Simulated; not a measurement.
# Au2Ni2N4, PBE: a self-consistent calculation at fixed positions

Program: an electronic-structure code (development build), plane waves with its own PAW datasets. The cell is a known structure type with other elements put in, at an estimated volume. It was generated, and needn't be a real material.

## Input

Lengths are in Å, energies in eV and positions fractional. Keys for the starting density, mixing and convergence are left out.

```yaml
crystal:
  lattice:
    - [3.310749, 0.0, 0.0]
    - [1.655375, -7.563596, 0.0]
    - [0.0, 0.0, -3.619543]
  atoms:
    - { symbol: Au, position: [0.331, 0.338, 0.75] }
    - { symbol: Au, position: [0.669, 0.662, 0.25] }
    - { symbol: Ni, position: [0.061, 0.878, 0.75] }
    - { symbol: Ni, position: [0.939, 0.122, 0.25] }
    - { symbol: "N", position: [0.945, 0.11, 0.75] }
    - { symbol: "N", position: [0.055, 0.89, 0.25] }
    - { symbol: "N", position: [0.181, 0.638, 0.75] }
    - { symbol: "N", position: [0.819, 0.362, 0.25] }
kpoints:
  mp_grid: { grid: [6, 3, 5], shift: [0.5, 0.0, 0.0] }
magnetization:
  spin_polarized: false
scf:
  occupations: { method: fermi_dirac }
  lower_state_search: "off"
hamiltonian:
  pseudopotentials: { kind: paw }
  xc: pbe
basis:
  ecutwfc: 420
```

## Result

- Free energy: -39503.3831 eV per cell, -4937.9229 eV per atom (its zero depends on the PAW datasets)
- Energy extrapolated to zero smearing: -39503.2879 eV per cell
- Valence electrons: 94
- k-points at the start of the run: 27
- Spin: not polarised

Electrons near each atom are the smooth valence density's integral over a sphere (radii in Å: Au 1.40, Ni 1.38, N 1.02). The spheres may overlap, only waves up to 11 Å⁻¹ are summed, and the values aren't ionic charges.

| Atom | Electrons |
|---|---|
| Au 1 | 17.72 |
| Au 2 | 17.72 |
| Ni 3 | 19.29 |
| Ni 4 | 19.29 |
| N 5 | 5.03 |
| N 6 | 5.03 |
| N 7 | 4.65 |
| N 8 | 4.65 |

Long-wave Fourier components of the smooth valence density, as its integral over the cell times exp(-iG·r), in electrons:

| h k l | d, Å | Re | Im |
|---|---|---|---|
| 0 1 0 | 7.564 | 7.41 | 0.00 |
| 0 2 0 | 3.782 | -11.0 | 0.00 |
| 0 1 1 | 3.265 | 0.92 | 0.00 |
| 0 1 -1 | 3.265 | -0.92 | 0.00 |
| 1 0 0 | 3.234 | 23.4 | 0.00 |
| 1 1 0 | 3.234 | 23.4 | 0.00 |
| 1 2 0 | 2.768 | 29.5 | 0.00 |
| 1 -1 0 | 2.768 | 29.5 | 0.00 |
| 0 2 1 | 2.615 | -31.9 | 0.00 |
| 0 2 -1 | 2.615 | 31.9 | 0.00 |
| 0 3 0 | 2.521 | 5.16 | 0.00 |
| 1 0 1 | 2.412 | 28.1 | 0.00 |
| 1 0 -1 | 2.412 | -28.1 | 0.00 |
| 1 1 1 | 2.412 | -28.1 | 0.00 |

This state isn't known to be the ground state.
